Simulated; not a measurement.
# Cl2Ag5S4P, a composed functional: a self-consistent calculation at fixed positions

Program: an electronic-structure code (development build), plane waves with its own PAW datasets. The cell is a slab in vacuum. It was generated, and needn't be a real material.

## Input

Lengths are in Å, energies in eV and positions fractional. Keys for the starting density, mixing and convergence are left out.

```yaml
crystal:
  lattice:
    - [7.493285, 0.0, 0.0]
    - [-0.057825, 6.391942, 0.0]
    - [0.0, 0.0, 16.690323]
  atoms:
    - { symbol: Cl, position: [0.519283, 0.518691, 0.170846] }
    - { symbol: Cl, position: [0.48916, 0.022111, 0.067348] }
    - { symbol: Ag, position: [0.770419, 0.779987, 0.084907] }
    - { symbol: Ag, position: [0.224061, 0.298314, 0.16352] }
    - { symbol: Ag, position: [0.201137, 0.764465, 0.071951] }
    - { symbol: Ag, position: [0.781046, 0.319694, 0.157079] }
    - { symbol: S, position: [0.017837, 0.209075, 0.059534] }
    - { symbol: S, position: [0.006076, 0.67099, 0.188761] }
    - { symbol: Ag, position: [0.520002, 0.827644, 0.286749] }
    - { symbol: S, position: [0.798852, 0.097744, 0.286932] }
    - { symbol: S, position: [0.237226, 0.061958, 0.28475] }
    - { symbol: P, position: [0.006862, 0.89193, 0.297934] }
kpoints:
  mp_grid: { grid: [3, 3, 1], shift: [0.0, 0.0, 0.0] }
magnetization:
  spin_polarized: false
scf:
  occupations: { method: fermi_dirac }
  lower_state_search: "off"
hamiltonian:
  pseudopotentials: { kind: paw }
  xc: { exchange: r2scan, correlation: pbe }
basis:
  ecutwfc: 500
```

## Result

- Free energy: -44567.8185 eV per cell, -3713.9849 eV per atom (its zero depends on the PAW datasets)
- Energy extrapolated to zero smearing: -44567.7484 eV per cell
- Valence electrons: 138
- k-points at the start of the run: 5
- Spin: not polarised

Electrons near each atom are the smooth valence density's integral over a sphere (radii in Å: Cl 1.28, Ag 1.40, S 1.32, P 1.39). The spheres may overlap, only waves up to 11 Å⁻¹ are summed, and the values aren't ionic charges.

| Atom | Electrons |
|---|---|
| Cl 1 | 6.29 |
| Cl 2 | 6.19 |
| Ag 3 | 17.83 |
| Ag 4 | 17.98 |
| Ag 5 | 17.82 |
| Ag 6 | 18.01 |
| S 7 | 5.15 |
| S 8 | 5.31 |
| Ag 9 | 17.83 |
| S 10 | 5.40 |
| S 11 | 5.46 |
| P 12 | 4.85 |

Long-wave Fourier components of the smooth valence density, as its integral over the cell times exp(-iG·r), in electrons:

| h k l | d, Å | Re | Im |
|---|---|---|---|
| 0 0 1 | 16.690 | 61.8 | -99.9 |
| 0 0 2 | 8.345 | -24.0 | -64.5 |
| 1 0 0 | 7.493 | 0.57 | 1.91 |
| 1 0 1 | 6.836 | 13.2 | 2.96 |
| 1 0 -1 | 6.836 | 7.44 | -4.19 |
| 0 1 0 | 6.392 | 11.3 | 13.9 |
| 0 1 1 | 5.969 | -0.10 | -0.15 |
| 0 1 -1 | 5.969 | -7.97 | 12.6 |
| 1 0 2 | 5.575 | 12.5 | -16.0 |
| 1 0 -2 | 5.575 | 9.69 | 10.0 |
| 0 0 3 | 5.563 | -16.9 | -22.0 |
| 0 1 2 | 5.074 | -5.91 | 29.0 |
| 0 1 -2 | 5.074 | 6.76 | -3.48 |
| 1 -1 0 | 4.885 | -3.31 | 10.4 |

This state isn't known to be the ground state.
